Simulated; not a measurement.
# BiAs2Mn2, r2SCAN: a self-consistent calculation at fixed positions

Program: an electronic-structure code (development build), plane waves with its own PAW datasets. The cell is a known structure type with other elements put in, then strained and with its atoms displaced. It was generated, and needn't be a real material.

## Input

Lengths are in Å, energies in eV and positions fractional. Keys for the starting density, mixing and convergence are left out.

```yaml
crystal:
  lattice:
    - [0.042682, 3.888899, -0.003733]
    - [3.890322, 0.042682, -0.050286]
    - [2.050539, 1.972028, -6.44687]
  atoms:
    - { symbol: Bi, position: [0.995806, 0.005351, 0.00278] }
    - { symbol: As, position: [0.232638, 0.751933, 0.498948] }
    - { symbol: As, position: [0.743987, 0.252687, 0.501281] }
    - { symbol: Mn, position: [0.345835, 0.343755, 0.306494] }
    - { symbol: Mn, position: [0.659142, 0.654228, 0.693458] }
kpoints:
  mp_grid: { grid: [5, 5, 3], shift: [0.5, 0.0, 0.5] }
magnetization:
  spin_polarized: false
scf:
  occupations: { method: fermi_dirac }
  lower_state_search: "off"
hamiltonian:
  pseudopotentials: { kind: paw }
  xc: r2scan
basis:
  ecutwfc: 500
```

## Result

- Free energy: -29944.3300 eV per cell, -5988.8660 eV per atom (its zero depends on the PAW datasets)
- Energy extrapolated to zero smearing: -29944.2002 eV per cell
- Valence electrons: 75
- k-points at the start of the run: 38
- Spin: not polarised

Electrons near each atom are the smooth valence density's integral over a sphere (radii in Å: Bi 1.40, As 1.40, Mn 1.40). The spheres may overlap, only waves up to 11 Å⁻¹ are summed, and the values aren't ionic charges.

| Atom | Electrons |
|---|---|
| Bi 1 | 12.70 |
| As 2 | 14.66 |
| As 3 | 14.65 |
| Mn 4 | 14.91 |
| Mn 5 | 14.92 |

Long-wave Fourier components of the smooth valence density, as its integral over the cell times exp(-iG·r), in electrons:

| h k l | d, Å | Re | Im |
|---|---|---|---|
| 0 0 1 | 6.418 | -23.9 | -0.20 |
| 0 1 1 | 3.749 | -3.74 | -0.59 |
| 1 0 1 | 3.723 | -5.08 | 0.24 |
| 1 0 0 | 3.720 | -2.46 | 0.52 |
| 0 1 0 | 3.695 | -3.54 | -0.41 |
| 0 0 2 | 3.209 | 13.1 | -0.33 |
| 0 1 2 | 2.916 | 27.2 | -0.38 |
| 1 0 2 | 2.880 | 28.2 | -0.31 |
| 1 0 -1 | 2.875 | 26.8 | -0.05 |
| 0 1 -1 | 2.841 | 27.0 | 0.01 |
| 1 1 1 | 2.780 | 7.99 | -1.48 |
| 1 -1 0 | 2.720 | 7.80 | -1.69 |
| 1 1 2 | 2.570 | 18.4 | 0.82 |
| 1 1 0 | 2.533 | 16.9 | 1.07 |

This state isn't known to be the ground state.
